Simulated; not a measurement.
# NpO2, r2SCAN +U: a self-consistent calculation at fixed positions

Program: an electronic-structure code (development build), plane waves with its own PAW datasets. The cell is a known structure type with other elements put in, at an estimated volume. It was generated, and needn't be a real material.

## Input

Lengths are in Å, energies in eV and positions fractional. Keys for the starting density, mixing and convergence are left out.

```yaml
crystal:
  lattice:
    - [0.0, 2.74092578, 2.74092578]
    - [2.74092578, 0.0, 2.74092578]
    - [2.74092578, 2.74092578, 0.0]
  atoms:
    - { symbol: Np, position: [0.0, 0.0, 0.0], spin: 3.0 }
    - { symbol: O, position: [0.25, 0.25, 0.25] }
    - { symbol: O, position: [0.75, 0.75, 0.75] }
kpoints:
  mp_grid: { grid: [6, 6, 6], shift: [0.0, 0.0, 0.0] }
magnetization:
  spin_polarized: true
scf:
  occupations: { method: fermi_dirac, width: 0.0143 }
hamiltonian:
  pseudopotentials: { kind: paw }
  xc: r2scan
  hubbard:
    projectors: all-electron-ortho-atomic
    sites: [{ species: Np, l: f, u_eff: 4.31 }]
basis:
  ecutwfc: 500
```

## Result

- Free energy: -15713.7241 eV per cell, -5237.9080 eV per atom (its zero depends on the PAW datasets)
- Energy extrapolated to zero smearing: -15713.7241 eV per cell
- Valence electrons: 27
- k-points at the start of the run: 112 (the crystal's symmetry wasn't imposed)
- Spin: collinear
- Total spin moment of the cell: about 3.0 μB

Electrons near each atom are the smooth valence density's integral over a sphere (radii in Å: Np 1.40, O 0.95). The spheres may overlap, only waves up to 11 Å⁻¹ are summed, and the values aren't ionic charges. The spin moments are the program's own, from other spheres that don't overlap.

| Atom | Electrons | Spin moment, μB |
|---|---|---|
| Np 1 | 11.92 | 2.71 |
| O 2 | 5.78 | -0.02 |
| O 3 | 5.78 | -0.02 |

Eigenvalues of the Hubbard occupation matrices (spin up; spin down):

- Np 1 5f: 0.05 0.05 0.05 0.13 1.00 1.00 1.00; 0.02 0.02 0.02 0.04 0.04 0.04 0.10

Long-wave Fourier components of the smooth valence density, as the integral over the cell of the density times exp(-iG·r), in electrons:

| h k l | d, Å | Re | Im |
|---|---|---|---|
| 0 0 1 | 3.165 | 6.95 | 0.00 |
| 0 1 0 | 3.165 | 6.95 | 0.00 |
| 1 0 0 | 3.165 | 6.95 | 0.00 |
| 1 1 1 | 3.165 | 6.95 | 0.00 |
| 0 1 1 | 2.741 | -3.01 | 0.00 |
| 1 0 1 | 2.741 | -3.01 | 0.00 |
| 1 1 0 | 2.741 | -3.01 | 0.00 |
| 0 1 -1 | 1.938 | 8.44 | 0.00 |
| 1 0 -1 | 1.938 | 8.44 | 0.00 |
| 1 1 2 | 1.938 | 8.44 | 0.00 |
| 1 2 1 | 1.938 | 8.44 | 0.00 |
| 1 -1 0 | 1.938 | 8.44 | 0.00 |
| 2 1 1 | 1.938 | 8.44 | 0.00 |
| 0 1 2 | 1.653 | 1.42 | 0.00 |

This state isn't known to be the ground state. An open f shell has many self-consistent states, and a run often ends in a higher one.
